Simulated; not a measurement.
# Se2Pd2Sr, a composed functional: a self-consistent calculation at fixed positions

Program: an electronic-structure code (development build), plane waves with its own PAW datasets. The cell is a known structure type with other elements put in, at an estimated volume. It was generated, and needn't be a real material.

## Input

Lengths are in Å, energies in eV and positions fractional. Keys for the starting density, mixing and convergence are left out.

```yaml
crystal:
  lattice:
    - [0.0, 4.53031581, 0.0]
    - [4.53031581, 0.0, 0.0]
    - [2.26515791, 2.26515791, -5.19100954]
  atoms:
    - { symbol: Se, position: [0.386, 0.386, 0.228] }
    - { symbol: Se, position: [0.614, 0.614, 0.772] }
    - { symbol: Pd, position: [0.75, 0.25, 0.5], spin: 0.7 }
    - { symbol: Pd, position: [0.25, 0.75, 0.5], spin: 0.7 }
    - { symbol: Sr, position: [0.0, 0.0, 0.0] }
  symmetry: { detect: false, time_reversal: true }
kpoints:
  mp_grid: { grid: [3, 3, 2], shift: [0, 0, 0] }
magnetization:
  spin_polarized: true
scf:
  occupations: { method: fermi_dirac, width: 0.0631 }
hamiltonian:
  pseudopotentials: { kind: paw }
  xc:
    exchange: pbe
    correlation: pbe
    exx: [{ coeff: 0.154, omega: 0.43 }, { coeff: 0.132 }]
basis:
  ecutwfc: 420
```

## Result

The hybrid ran on the mesh above. Its free energy and density were then corrected to a 4×4×4 mesh, by adding the change that a PBE run showed between the two meshes.

- Free energy: -28436.9922 eV per cell, -5687.3984 eV per atom (its zero depends on the PAW datasets)
- Valence electrons: 78
- k-points at the start of the run: 10
- Spin: collinear
- Total spin moment of the cell: about -0.1 μB

Electrons near each atom are the smooth valence density's integral over a sphere (radii in Å: Se 1.40, Pd 1.40, Sr 1.40). The spheres may overlap, only waves up to 11 Å⁻¹ are summed, and the values aren't ionic charges. The spin moments are the program's own, from other spheres that don't overlap.

| Atom | Electrons | Spin moment, μB |
|---|---|---|
| Se 1 | 15.15 | -0.02 |
| Se 2 | 15.15 | -0.02 |
| Pd 3 | 17.30 | -0.03 |
| Pd 4 | 17.30 | -0.03 |
| Sr 5 | 7.98 | 0.00 |

Long-wave Fourier components of the smooth valence density, as its integral over the cell times exp(-iG·r), in electrons:

| h k l | d, Å | Re | Im |
|---|---|---|---|
| 0 0 1 | 5.191 | -19.9 | 0.00 |
| 0 1 1 | 4.152 | -13.1 | 0.00 |
| 1 0 1 | 4.152 | -13.1 | 0.00 |
| 0 1 0 | 4.152 | -13.1 | 0.00 |
| 1 0 0 | 4.152 | -13.1 | 0.00 |
| 1 1 1 | 3.203 | 2.86 | 0.00 |
| 1 -1 0 | 3.203 | 2.86 | 0.00 |
| 0 1 2 | 2.750 | 15.2 | 0.00 |
| 1 0 2 | 2.750 | 15.2 | 0.00 |
| 0 1 -1 | 2.750 | 15.2 | 0.00 |
| 1 0 -1 | 2.750 | 15.2 | 0.00 |
| 1 1 2 | 2.726 | 28.5 | 0.00 |
| 1 -1 1 | 2.726 | 28.5 | 0.00 |
| 1 -1 -1 | 2.726 | 28.5 | 0.00 |

This state isn't known to be the ground state.
